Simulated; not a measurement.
# La2Co2AlC, a composed functional: a self-consistent calculation at fixed positions

Program: an electronic-structure code (development build), plane waves with its own PAW datasets. The cell is strained, with displaced atoms. It was generated, and needn't be a real material.

## Input

Lengths are in Å, energies in eV and positions fractional. Keys for the starting density, mixing and convergence are left out.

```yaml
crystal:
  lattice:
    - [-2.115772, 3.175809, 4.689474]
    - [4.317995, 0.02881, 0.020407]
    - [2.157884, 3.159552, -4.659155]
  atoms:
    - { symbol: La, position: [0.197404, 0.657658, 0.767529] }
    - { symbol: La, position: [0.856649, 0.329577, 0.202759] }
    - { symbol: Co, position: [0.27921, 0.011727, 0.24135] }
    - { symbol: Co, position: [0.7177, 0.978216, 0.726332] }
    - { symbol: Al, position: [0.531193, 0.544862, 0.476795] }
    - { symbol: C, position: [0.985032, 0.964436, 0.974338] }
kpoints:
  mp_grid: { grid: [4, 5, 4], shift: [0.0, 0.0, 0.5] }
magnetization:
  spin_polarized: false
scf:
  occupations: { method: fermi_dirac, width: 0.0605 }
  lower_state_search: "off"
hamiltonian:
  pseudopotentials: { kind: paw }
  xc: { exchange: { rpbe: 0.86, b88: 0.14 }, correlation: pbe }
basis:
  ecutwfc: 420
```

## Result

- Free energy: -23580.2764 eV per cell, -3930.0461 eV per atom (its zero depends on the PAW datasets)
- Energy extrapolated to zero smearing: -23580.2490 eV per cell
- Valence electrons: 63
- k-points at the start of the run: 40
- Spin: not polarised

Electrons near each atom are the smooth valence density's integral over a sphere (radii in Å: La 1.40, Co 1.39, Al 1.40, C 1.06). The spheres may overlap, only waves up to 11 Å⁻¹ are summed, and the values aren't ionic charges.

| Atom | Electrons |
|---|---|
| La 1 | 8.18 |
| La 2 | 8.20 |
| Co 3 | 16.91 |
| Co 4 | 17.24 |
| Al 5 | 2.04 |
| C 6 | 4.11 |

Long-wave Fourier components of the smooth valence density, as its integral over the cell times exp(-iG·r), in electrons:

| h k l | d, Å | Re | Im |
|---|---|---|---|
| 1 0 0 | 5.271 | 2.87 | -0.60 |
| 0 0 1 | 5.225 | 3.18 | 0.41 |
| 1 0 -1 | 4.684 | 24.1 | -0.68 |
| 0 1 0 | 3.935 | 23.9 | 1.68 |
| 1 -1 -1 | 3.907 | 27.9 | -3.69 |
| 0 1 1 | 3.590 | -10.4 | -0.96 |
| 1 -1 0 | 3.546 | -8.78 | 1.93 |
| 1 0 1 | 3.167 | -13.7 | -2.86 |
| 1 1 0 | 2.868 | -1.00 | -0.29 |
| 1 -1 -2 | 2.831 | 8.41 | -3.58 |
| 0 1 -1 | 2.830 | 9.25 | -0.41 |
| 2 -1 -1 | 2.824 | 2.01 | -2.42 |
| 2 0 -1 | 2.812 | -12.1 | 3.61 |
| 1 0 -2 | 2.791 | -1.04 | 1.14 |

This state isn't known to be the ground state.
